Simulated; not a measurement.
# Bi4Pb2Hf2S8, r2SCAN: a self-consistent calculation at fixed positions

Program: an electronic-structure code (development build), plane waves with its own PAW datasets. The cell is a known structure type with other elements put in, at an estimated volume. It was generated, and needn't be a real material.

## Input

Lengths are in Å, energies in eV and positions fractional. Keys for the starting density, mixing and convergence are left out.

```yaml
crystal:
  lattice:
    - [0.0, 8.303889, 0.0]
    - [7.808462, -4.151945, 0.0]
    - [2.235079, 0.0, -6.394908]
  atoms:
    - { symbol: Bi, position: [0.62371, 0.49846, 0.76947] }
    - { symbol: Bi, position: [0.12525, 0.50154, 0.73053] }
    - { symbol: Bi, position: [0.37629, 0.50154, 0.23053] }
    - { symbol: Bi, position: [0.87475, 0.49846, 0.26947] }
    - { symbol: Pb, position: [0.62321, 0.0, 0.75] }
    - { symbol: Pb, position: [0.37679, 0.0, 0.25] }
    - { symbol: Hf, position: [0.12089, 0.0, 0.75] }
    - { symbol: Hf, position: [0.87911, 0.0, 0.25] }
    - { symbol: S, position: [0.1977, 0.1916, 0.9972] }
    - { symbol: S, position: [0.0061, 0.8084, 0.5028] }
    - { symbol: S, position: [0.8023, 0.8084, 0.0028] }
    - { symbol: S, position: [0.9939, 0.1916, 0.4972] }
    - { symbol: S, position: [0.4434, 0.2138, 0.5362] }
    - { symbol: S, position: [0.2296, 0.7862, 0.9638] }
    - { symbol: S, position: [0.5566, 0.7862, 0.4638] }
    - { symbol: S, position: [0.7704, 0.2138, 0.0362] }
kpoints:
  mp_grid: { grid: [3, 3, 3], shift: [0.0, 0.0, 0.0] }
magnetization:
  spin_polarized: false
scf:
  occupations: { method: fermi_dirac }
  lower_state_search: "off"
hamiltonian:
  pseudopotentials: { kind: paw }
  xc: r2scan
basis:
  ecutwfc: 500
```

## Result

- Free energy: -112207.1431 eV per cell, -7012.9464 eV per atom (its zero depends on the PAW datasets)
- Energy extrapolated to zero smearing: -112206.9520 eV per cell
- Valence electrons: 188
- k-points at the start of the run: 10
- Spin: not polarised

Electrons near each atom are the smooth valence density's integral over a sphere (radii in Å: Bi 1.40, Pb 1.40, Hf 1.40, S 1.32). The spheres may overlap, only waves up to 11 Å⁻¹ are summed, and the values aren't ionic charges.

| Atom | Electrons |
|---|---|
| Bi 1 | 12.57 |
| Bi 2 | 12.57 |
| Bi 3 | 12.57 |
| Bi 4 | 12.57 |
| Pb 5 | 11.85 |
| Pb 6 | 11.85 |
| Hf 7 | 23.86 |
| Hf 8 | 23.86 |
| S 9 | 5.37 |
| S 10 | 5.37 |
| S 11 | 5.37 |
| S 12 | 5.37 |
| S 13 | 5.30 |
| S 14 | 5.30 |
| S 15 | 5.30 |
| S 16 | 5.30 |

Long-wave Fourier components of the smooth valence density, as its integral over the cell times exp(-iG·r), in electrons:

| h k l | d, Å | Re | Im |
|---|---|---|---|
| 0 1 0 | 7.371 | 31.9 | 0.00 |
| 1 -1 0 | 7.235 | 22.3 | 0.00 |
| 1 0 0 | 7.235 | 22.3 | 0.00 |
| 1 -1 -1 | 5.230 | -17.6 | 0.00 |
| 1 0 1 | 5.230 | 17.6 | 0.00 |
| 1 0 -1 | 4.447 | -18.4 | 0.00 |
| 1 -1 1 | 4.447 | 18.4 | 0.00 |
| 1 1 0 | 4.229 | 17.0 | 0.00 |
| 1 -2 0 | 4.229 | 17.0 | 0.00 |
| 2 -1 0 | 4.152 | -0.61 | 0.00 |
| 1 1 1 | 4.104 | 19.3 | 0.00 |
| 1 -2 -1 | 4.104 | -19.3 | 0.00 |
| 0 2 0 | 3.686 | 71.9 | 0.00 |
| 2 -2 0 | 3.618 | 2.56 | 0.00 |

This state isn't known to be the ground state.
